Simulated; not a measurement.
# Te2Rh2, PBE: a self-consistent calculation at fixed positions

Program: an electronic-structure code (development build), plane waves with its own PAW datasets. The cell is disordered. It was generated, and needn't be a real material.

## Input

Lengths are in Å, energies in eV and positions fractional. Keys for the starting density, mixing and convergence are left out.

```yaml
crystal:
  lattice:
    - [4.66223, 2.747457, 0.955773]
    - [-0.995022, 3.539934, 0.162969]
    - [0.879406, 0.257327, 5.042772]
  atoms:
    - { symbol: Te, position: [0.560489, 0.806182, 0.988401] }
    - { symbol: Te, position: [0.498073, 0.148443, 0.496879] }
    - { symbol: Rh, position: [0.953982, 0.237684, 0.583723] }
    - { symbol: Rh, position: [0.100552, 0.596602, 0.981836] }
kpoints:
  mp_grid: { grid: [4, 5, 4], shift: [0.0, 0.5, 0.0] }
magnetization:
  spin_polarized: false
scf:
  occupations: { method: fermi_dirac }
  lower_state_search: "off"
hamiltonian:
  pseudopotentials: { kind: paw }
  xc: pbe
basis:
  ecutwfc: 420
```

## Result

- Free energy: -26763.3146 eV per cell, -6690.8287 eV per atom (its zero depends on the PAW datasets)
- Energy extrapolated to zero smearing: -26763.2247 eV per cell
- Valence electrons: 66
- k-points at the start of the run: 42
- Spin: not polarised

Electrons near each atom are the smooth valence density's integral over a sphere (radii in Å: Te 1.40, Rh 1.40). The spheres may overlap, only waves up to 11 Å⁻¹ are summed, and the values aren't ionic charges.

| Atom | Electrons |
|---|---|
| Te 1 | 14.05 |
| Te 2 | 14.07 |
| Rh 3 | 15.94 |
| Rh 4 | 15.90 |

Long-wave Fourier components of the smooth valence density, as its integral over the cell times exp(-iG·r), in electrons:

| h k l | d, Å | Re | Im |
|---|---|---|---|
| 1 0 0 | 4.987 | 0.52 | 0.23 |
| 0 0 1 | 4.811 | 1.76 | 9.35 |
| 1 0 1 | 4.268 | -0.79 | 0.50 |
| 0 1 0 | 3.551 | 0.96 | -3.74 |
| 1 1 0 | 3.330 | -12.5 | 0.67 |
| 1 1 1 | 3.009 | -2.83 | 5.56 |
| 1 0 -1 | 2.989 | 1.47 | -11.1 |
| 0 1 -1 | 2.924 | -15.3 | 31.2 |
| 0 1 1 | 2.794 | -7.41 | 29.1 |
| 2 0 1 | 2.608 | -7.38 | -14.6 |
| 1 -1 0 | 2.592 | -15.9 | 10.9 |
| 1 0 2 | 2.532 | -0.66 | -8.44 |
| 1 1 -1 | 2.529 | -10.1 | 2.68 |
| 1 -1 1 | 2.516 | -7.65 | 4.95 |

This state isn't known to be the ground state.
